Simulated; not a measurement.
# S6B2Sc2, PBE: a self-consistent calculation at fixed positions

Program: an electronic-structure code (development build), plane waves with its own PAW datasets. The cell is a known structure type with other elements put in, then strained and with its atoms displaced. It was generated, and needn't be a real material.

## Input

Lengths are in Å, energies in eV and positions fractional. Keys for the starting density, mixing and convergence are left out.

```yaml
crystal:
  lattice:
    - [5.431192, 0.090917, 0.059046]
    - [-2.636859, 4.952001, 0.062524]
    - [-2.626085, 1.734244, 6.014722]
  atoms:
    - { symbol: S, position: [0.964371, 0.759607, 0.738679] }
    - { symbol: S, position: [0.280663, 0.475404, 0.74561] }
    - { symbol: S, position: [0.513003, 0.055496, 0.740001] }
    - { symbol: S, position: [0.024921, 0.253646, 0.259624] }
    - { symbol: S, position: [0.70104, 0.523825, 0.246642] }
    - { symbol: S, position: [0.463995, 0.960261, 0.25291] }
    - { symbol: B, position: [0.282342, 0.734632, 0.778824] }
    - { symbol: B, position: [0.740238, 0.197855, 0.261631] }
    - { symbol: Sc, position: [0.050726, 0.021592, 0.000776] }
    - { symbol: Sc, position: [0.473888, 0.516773, 0.498594] }
kpoints:
  mp_grid: { grid: [4, 4, 3], shift: [0.5, 0.0, 0.5] }
magnetization:
  spin_polarized: false
scf:
  occupations: { method: fermi_dirac }
  lower_state_search: "off"
hamiltonian:
  pseudopotentials: { kind: paw }
  xc: pbe
basis:
  ecutwfc: 420
```

## Result

- Free energy: -9997.8378 eV per cell, -999.7838 eV per atom (its zero depends on the PAW datasets)
- Energy extrapolated to zero smearing: -9997.8372 eV per cell
- Valence electrons: 64
- k-points at the start of the run: 24
- Spin: not polarised

Electrons near each atom are the smooth valence density's integral over a sphere (radii in Å: S 1.32, B 1.15, Sc 1.40). The spheres may overlap, only waves up to 11 Å⁻¹ are summed, and the values aren't ionic charges.

| Atom | Electrons |
|---|---|
| S 1 | 5.71 |
| S 2 | 6.09 |
| S 3 | 5.78 |
| S 4 | 6.07 |
| S 5 | 5.54 |
| S 6 | 6.14 |
| B 7 | 4.29 |
| B 8 | 4.65 |
| Sc 9 | 9.64 |
| Sc 10 | 10.08 |

Long-wave Fourier components of the smooth valence density, as its integral over the cell times exp(-iG·r), in electrons:

| h k l | d, Å | Re | Im |
|---|---|---|---|
| 0 0 1 | 6.010 | -0.89 | -0.18 |
| 0 1 0 | 4.767 | 0.24 | -0.58 |
| 1 0 0 | 4.712 | -3.08 | -4.30 |
| 1 -1 -1 | 4.553 | -1.51 | -3.99 |
| 0 1 1 | 4.437 | 7.22 | -1.94 |
| 1 0 -1 | 4.198 | 6.17 | -1.55 |
| 1 -1 0 | 4.173 | 8.55 | 1.04 |
| 1 0 1 | 3.358 | 20.1 | -1.19 |
| 0 1 -1 | 3.286 | 19.5 | -0.69 |
| 1 -1 -2 | 3.255 | 19.2 | 0.70 |
| 0 0 2 | 3.005 | -6.24 | 0.22 |
| 0 1 2 | 2.976 | -0.14 | 0.00 |
| 1 1 0 | 2.879 | 9.35 | -2.06 |
| 1 -1 1 | 2.863 | 1.06 | -2.54 |

This state isn't known to be the ground state.
